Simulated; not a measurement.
# Fe2C2O6, PBE +U: a self-consistent calculation at fixed positions

Program: an electronic-structure code (development build), plane waves with its own PAW datasets. The cell matches entry 9015604 of the Crystallography Open Database, at 0.990 times its volume per atom.

## Input

Lengths are in Å, energies in eV and positions fractional. Keys for the starting density, mixing and convergence are left out.

```yaml
crystal:
  lattice:
    - [2.25366329, 1.30115546, 4.45119177]
    - [-2.25366329, 1.30115546, 4.45119177]
    - [0.0, -2.60231093, 4.45119177]
  atoms:
    - { symbol: Fe, position: [0.0, 0.0, 0.0] }
    - { symbol: Fe, position: [0.5, 0.5, 0.5] }
    - { symbol: C, position: [0.25, 0.25, 0.25] }
    - { symbol: C, position: [0.75, 0.75, 0.75] }
    - { symbol: O, position: [0.53, 0.97, 0.25] }
    - { symbol: O, position: [0.25, 0.53, 0.97] }
    - { symbol: O, position: [0.97, 0.25, 0.53] }
    - { symbol: O, position: [0.47, 0.03, 0.75] }
    - { symbol: O, position: [0.75, 0.47, 0.03] }
    - { symbol: O, position: [0.03, 0.75, 0.47] }
kpoints:
  mp_grid: { grid: [5, 5, 5], shift: [0.5, 0.5, 0.5] }
magnetization:
  spin_polarized: true
scf:
  occupations: { method: fermi_dirac }
hamiltonian:
  pseudopotentials: { kind: paw }
  xc: pbe
  hubbard:
    projectors: all-electron-ortho-atomic
    sites: [{ species: Fe, l: d, u: 3.77, j: 0.79 }]
basis:
  ecutwfc: 420
```

## Result

- Free energy: -12861.1400 eV per cell, -1286.1140 eV per atom (its zero depends on the PAW datasets)
- Energy extrapolated to zero smearing: -12861.1400 eV per cell
- Valence electrons: 76
- k-points at the start of the run: 63 (the crystal's symmetry wasn't imposed)
- Spin: collinear
- Total spin moment of the cell: about 0.0 μB

Electrons near each atom are the smooth valence density's integral over a sphere (radii in Å: Fe 1.40, C 1.06, O 0.95). The spheres may overlap, only waves up to 11 Å⁻¹ are summed, and the values aren't ionic charges. The spin moments are the program's own, from other spheres that don't overlap.

| Atom | Electrons | Spin moment, μB |
|---|---|---|
| Fe 1 | 16.34 | 0.01 |
| Fe 2 | 16.34 | -0.01 |
| C 3 | 6.29 | 0.00 |
| C 4 | 6.29 | 0.00 |
| O 5 | 6.09 | -0.01 |
| O 6 | 6.09 | 0.00 |
| O 7 | 6.09 | 0.01 |
| O 8 | 6.09 | -0.01 |
| O 9 | 6.09 | 0.00 |
| O 10 | 6.09 | 0.01 |

Long-wave Fourier components of the smooth valence density, as its integral over the cell times exp(-iG·r), in electrons:

| h k l | d, Å | Re | Im |
|---|---|---|---|
| 1 1 0 | 3.370 | 13.7 | 0.00 |
| 0 1 1 | 3.370 | 13.6 | 0.00 |
| 1 0 1 | 3.370 | 13.7 | 0.00 |
| 1 1 2 | 2.537 | 28.7 | 0.00 |
| 1 2 1 | 2.537 | 28.7 | 0.00 |
| 2 1 1 | 2.537 | 28.8 | 0.00 |
| 0 1 -1 | 2.254 | 12.3 | 0.00 |
| 1 0 -1 | 2.254 | 12.3 | 0.00 |
| 1 -1 0 | 2.254 | 12.3 | 0.00 |
| 2 2 2 | 2.226 | -4.96 | 0.00 |
| 0 1 2 | 2.011 | -14.3 | 0.00 |
| 1 0 2 | 2.011 | 14.3 | 0.00 |
| 1 2 0 | 2.011 | -14.3 | 0.00 |
| 2 1 0 | 2.011 | 14.3 | 0.00 |

This state isn't known to be the ground state.
